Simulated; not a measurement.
# Ba2ZnN2, r2SCAN with spin-orbit coupling: a self-consistent calculation at fixed positions

Program: an electronic-structure code (development build), plane waves with its own PAW datasets. The cell is strained, with displaced atoms. It was generated, and needn't be a real material.

## Input

Lengths are in Å, energies in eV and positions fractional. Keys for the starting density, mixing and convergence are left out.

```yaml
crystal:
  lattice:
    - [0.058488, 4.19357, -0.047321]
    - [4.149187, 0.058488, -0.020688]
    - [2.136362, 2.200423, -6.461862]
  atoms:
    - { symbol: Ba, position: [0.355011, 0.351718, 0.302037] }
    - { symbol: Ba, position: [0.658467, 0.641757, 0.693649] }
    - { symbol: Zn, position: [0.986498, 0.000746, 0.999712] }
    - { symbol: "N", position: [0.15661, 0.142529, 0.713934] }
    - { symbol: "N", position: [0.878748, 0.863257, 0.285042] }
kpoints:
  mp_grid: { grid: [5, 5, 3], shift: [0.5, 0.5, 0.0] }
magnetization:
  noncollinear: true
  spin_orbit: true
scf:
  occupations: { method: fermi_dirac }
hamiltonian:
  pseudopotentials: { kind: paw_fr }
  xc: r2scan
basis:
  ecutwfc: 500
```

## Result

- Free energy: -15998.1024 eV per cell, -3199.6205 eV per atom (its zero depends on the PAW datasets)
- Energy extrapolated to zero smearing: -15998.1004 eV per cell
- Valence electrons: 42
- k-points at the start of the run: 38
- Spin: spinor wavefunctions, with every site's spin moment under 0.01 μB

Electrons near each atom are the smooth valence density's integral over a sphere (radii in Å: Ba 1.40, Zn 1.40, N 1.02). The spheres may overlap, only waves up to 11 Å⁻¹ are summed, and the values aren't ionic charges.

| Atom | Electrons |
|---|---|
| Ba 1 | 7.39 |
| Ba 2 | 7.39 |
| Zn 3 | 11.98 |
| N 4 | 4.75 |
| N 5 | 4.75 |

Long-wave Fourier components of the smooth valence density, as the integral over the cell of the density times exp(-iG·r), in electrons:

| h k l | d, Å | Re | Im |
|---|---|---|---|
| 0 0 1 | 6.426 | 3.62 | -0.05 |
| 1 0 1 | 4.012 | 8.73 | 0.45 |
| 1 0 0 | 3.959 | 9.02 | 0.46 |
| 0 1 1 | 3.958 | 9.19 | -0.30 |
| 0 1 0 | 3.936 | 8.71 | -0.27 |
| 0 0 2 | 3.213 | -4.40 | -0.18 |
| 1 0 2 | 3.031 | 8.70 | 1.32 |
| 0 1 2 | 2.994 | 8.66 | 0.38 |
| 1 1 1 | 2.990 | 22.1 | -0.25 |
| 0 1 -1 | 2.966 | 8.52 | 0.12 |
| 1 0 -1 | 2.963 | 8.60 | 1.04 |
| 1 -1 0 | 2.908 | 21.5 | -0.29 |
| 1 1 2 | 2.735 | 4.04 | 0.86 |
| 1 1 0 | 2.688 | 5.10 | 0.81 |

This state isn't known to be the ground state.
